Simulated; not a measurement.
# O3Sn2K2, PBE: a self-consistent calculation at fixed positions

Program: an electronic-structure code (development build), plane waves with its own PAW datasets. The cell is strained, with displaced atoms. It was generated, and needn't be a real material.

## Input

Lengths are in Å, energies in eV and positions fractional. Keys for the starting density, mixing and convergence are left out.

```yaml
crystal:
  lattice:
    - [2.963994, 1.785188, 4.717066]
    - [-2.96707, 1.707554, 4.74716]
    - [-0.068771, -3.344959, 4.678506]
  atoms:
    - { symbol: O, position: [0.027328, 0.970641, 0.525183] }
    - { symbol: O, position: [0.508919, 0.004772, 0.00065] }
    - { symbol: O, position: [0.004092, 0.507292, 0.008478] }
    - { symbol: Sn, position: [0.250696, 0.210228, 0.240145] }
    - { symbol: Sn, position: [0.73389, 0.789854, 0.756631] }
    - { symbol: K, position: [0.989125, 0.011177, 0.020943] }
    - { symbol: K, position: [0.49088, 0.534806, 0.488127] }
kpoints:
  mp_grid: { grid: [4, 4, 4], shift: [0.5, 0.5, 0.0] }
magnetization:
  spin_polarized: false
scf:
  occupations: { method: fermi_dirac }
  lower_state_search: "off"
hamiltonian:
  pseudopotentials: { kind: paw }
  xc: pbe
basis:
  ecutwfc: 420
```

## Result

- Free energy: -16827.8358 eV per cell, -2403.9765 eV per atom (its zero depends on the PAW datasets)
- Energy extrapolated to zero smearing: -16827.8357 eV per cell
- Valence electrons: 64
- k-points at the start of the run: 32
- Spin: not polarised

Electrons near each atom are the smooth valence density's integral over a sphere (radii in Å: O 0.95, Sn 1.40, K 1.40). The spheres may overlap, only waves up to 11 Å⁻¹ are summed, and the values aren't ionic charges.

| Atom | Electrons |
|---|---|
| O 1 | 5.75 |
| O 2 | 5.84 |
| O 3 | 5.68 |
| Sn 4 | 12.89 |
| Sn 5 | 12.62 |
| K 6 | 7.87 |
| K 7 | 7.87 |

Long-wave Fourier components of the smooth valence density, as its integral over the cell times exp(-iG·r), in electrons:

| h k l | d, Å | Re | Im |
|---|---|---|---|
| 1 0 0 | 4.869 | 4.24 | -0.79 |
| 0 1 0 | 4.799 | 10.8 | 2.10 |
| 0 0 1 | 4.756 | 6.52 | -0.86 |
| 1 1 1 | 4.713 | -21.4 | 1.40 |
| 0 1 1 | 4.177 | -12.3 | -2.18 |
| 1 1 0 | 4.173 | -12.6 | -1.08 |
| 1 0 1 | 4.080 | -12.4 | 0.90 |
| 1 0 -1 | 2.979 | 21.5 | 1.97 |
| 1 -1 0 | 2.965 | 20.4 | 1.25 |
| 1 2 1 | 2.926 | 19.0 | -2.06 |
| 2 1 1 | 2.922 | 21.0 | 2.61 |
| 0 1 -1 | 2.912 | 21.0 | -2.94 |
| 1 1 2 | 2.875 | 19.9 | -0.41 |
| 1 -1 -1 | 2.549 | -7.23 | 1.08 |

This state isn't known to be the ground state.
